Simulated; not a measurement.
# Rb3Pt, PBE0 with spin-orbit coupling: a self-consistent calculation at fixed positions

Program: an electronic-structure code (development build), plane waves with its own PAW datasets. The cell is a known structure type with other elements put in, then strained and with its atoms displaced. It was generated, and needn't be a real material.

## Input

Lengths are in Å, energies in eV and positions fractional. Keys for the starting density, mixing and convergence are left out.

```yaml
crystal:
  lattice:
    - [5.577039, -0.007299, -0.001976]
    - [-0.007299, 5.572354, 0.005034]
    - [-0.001864, 0.004749, 5.255819]
  atoms:
    - { symbol: Rb, position: [0.012742, 0.470404, 0.530891] }
    - { symbol: Rb, position: [0.521098, 0.063575, 0.482906] }
    - { symbol: Pt, position: [0.969851, 0.016597, 0.984057] }
    - { symbol: Rb, position: [0.479991, 0.568653, 0.993892] }
kpoints:
  mp_grid: { grid: [2, 2, 2], shift: [0, 0, 0] }
magnetization:
  noncollinear: true
  spin_orbit: true
scf:
  occupations: { method: fermi_dirac, width: 0.1369 }
hamiltonian:
  pseudopotentials: { kind: paw_fr }
  xc: pbe0
basis:
  ecutwfc: 420
```

## Result

The hybrid ran on the mesh above. Its free energy and density were then corrected to a 3×3×4 mesh, by adding the change that a PBE run showed between the two meshes.

- Free energy: -22339.2700 eV per cell, -5584.8175 eV per atom (its zero depends on the PAW datasets)
- Valence electrons: 45
- k-points at the start of the run: 8
- Spin: spinor wavefunctions, with every site's spin moment under 0.01 μB

Electrons near each atom are the smooth valence density's integral over a sphere (radii in Å: Rb 1.40, Pt 1.40). The spheres may overlap, only waves up to 11 Å⁻¹ are summed, and the values aren't ionic charges.

| Atom | Electrons |
|---|---|
| Rb 1 | 7.47 |
| Rb 2 | 7.47 |
| Pt 3 | 16.83 |
| Rb 4 | 7.47 |

Long-wave Fourier components of the smooth valence density, as its integral over the cell times exp(-iG·r), in electrons:

| h k l | d, Å | Re | Im |
|---|---|---|---|
| 1 0 0 | 5.577 | 8.77 | 2.49 |
| 0 1 0 | 5.572 | 9.07 | -2.70 |
| 0 0 1 | 5.256 | 8.89 | 2.38 |
| 1 -1 0 | 3.947 | 7.05 | 6.83 |
| 1 1 0 | 3.937 | 8.55 | 1.69 |
| 0 1 1 | 3.827 | 8.58 | 3.46 |
| 1 0 -1 | 3.826 | 7.80 | -1.15 |
| 1 0 1 | 3.824 | 7.66 | 4.24 |
| 0 1 -1 | 3.820 | 8.52 | 4.25 |
| 1 -1 -1 | 3.159 | 23.8 | 4.78 |
| 1 -1 1 | 3.154 | 22.2 | 6.53 |
| 1 1 1 | 3.152 | 23.8 | -1.25 |
| 1 1 -1 | 3.150 | 23.3 | -2.99 |
| 2 0 0 | 2.788 | 20.4 | 3.11 |

This state isn't known to be the ground state.
